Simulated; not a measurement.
# GdMg, r2SCAN: a self-consistent calculation at fixed positions

Program: an electronic-structure code (development build), plane waves with its own PAW datasets. The cell is a known structure type with other elements put in, then strained and with its atoms displaced. It was generated, and needn't be a real material.

## Input

Lengths are in Å, energies in eV and positions fractional. Keys for the starting density, mixing and convergence are left out.

```yaml
crystal:
  lattice:
    - [4.033485, -0.043744, 0.111283]
    - [-0.043744, 3.904723, 0.013144]
    - [0.111283, 0.013144, 3.9978]
  atoms:
    - { symbol: Gd, position: [0.51144, 0.620401, 0.510024] }
    - { symbol: Mg, position: [0.040193, 0.908876, 0.039137] }
kpoints:
  mp_grid: { grid: [5, 5, 5], shift: [0.0, 0.0, 0.5] }
magnetization:
  spin_polarized: false
scf:
  occupations: { method: fermi_dirac, width: 0.0161 }
  lower_state_search: standard
hamiltonian:
  pseudopotentials: { kind: paw }
  xc: r2scan
basis:
  ecutwfc: 500
```

## Result

- Free energy: -11263.9424 eV per cell, -5631.9712 eV per atom (its zero depends on the PAW datasets)
- Energy extrapolated to zero smearing: -11263.9415 eV per cell
- Valence electrons: 28
- k-points at the start of the run: 63
- Spin: not polarised

Electrons near each atom are the smooth valence density's integral over a sphere (radii in Å: Gd 1.40, Mg 1.40). The spheres may overlap, only waves up to 11 Å⁻¹ are summed, and the values aren't ionic charges.

| Atom | Electrons |
|---|---|
| Gd 1 | 15.84 |
| Mg 2 | 8.94 |

Long-wave Fourier components of the smooth valence density, as its integral over the cell times exp(-iG·r), in electrons:

| h k l | d, Å | Re | Im |
|---|---|---|---|
| 1 0 0 | 4.028 | -5.08 | -1.08 |
| 0 0 1 | 3.993 | -5.04 | -1.14 |
| 0 1 0 | 3.904 | -2.56 | 13.0 |
| 1 0 1 | 2.918 | 16.2 | -4.69 |
| 1 -1 0 | 2.835 | 12.4 | 1.32 |
| 0 1 1 | 2.802 | 13.3 | -5.10 |
| 0 1 -1 | 2.781 | 12.3 | -1.37 |
| 1 1 0 | 2.773 | 13.1 | -5.15 |
| 1 0 -1 | 2.760 | 16.5 | -0.13 |
| 1 -1 1 | 2.349 | -3.91 | -10.4 |
| 1 1 1 | 2.325 | 0.98 | 6.92 |
| 1 -1 -1 | 2.276 | -0.82 | -8.86 |
| 1 1 -1 | 2.232 | -0.58 | 8.73 |
| 2 0 0 | 2.014 | 11.8 | -3.76 |

This state isn't known to be the ground state.
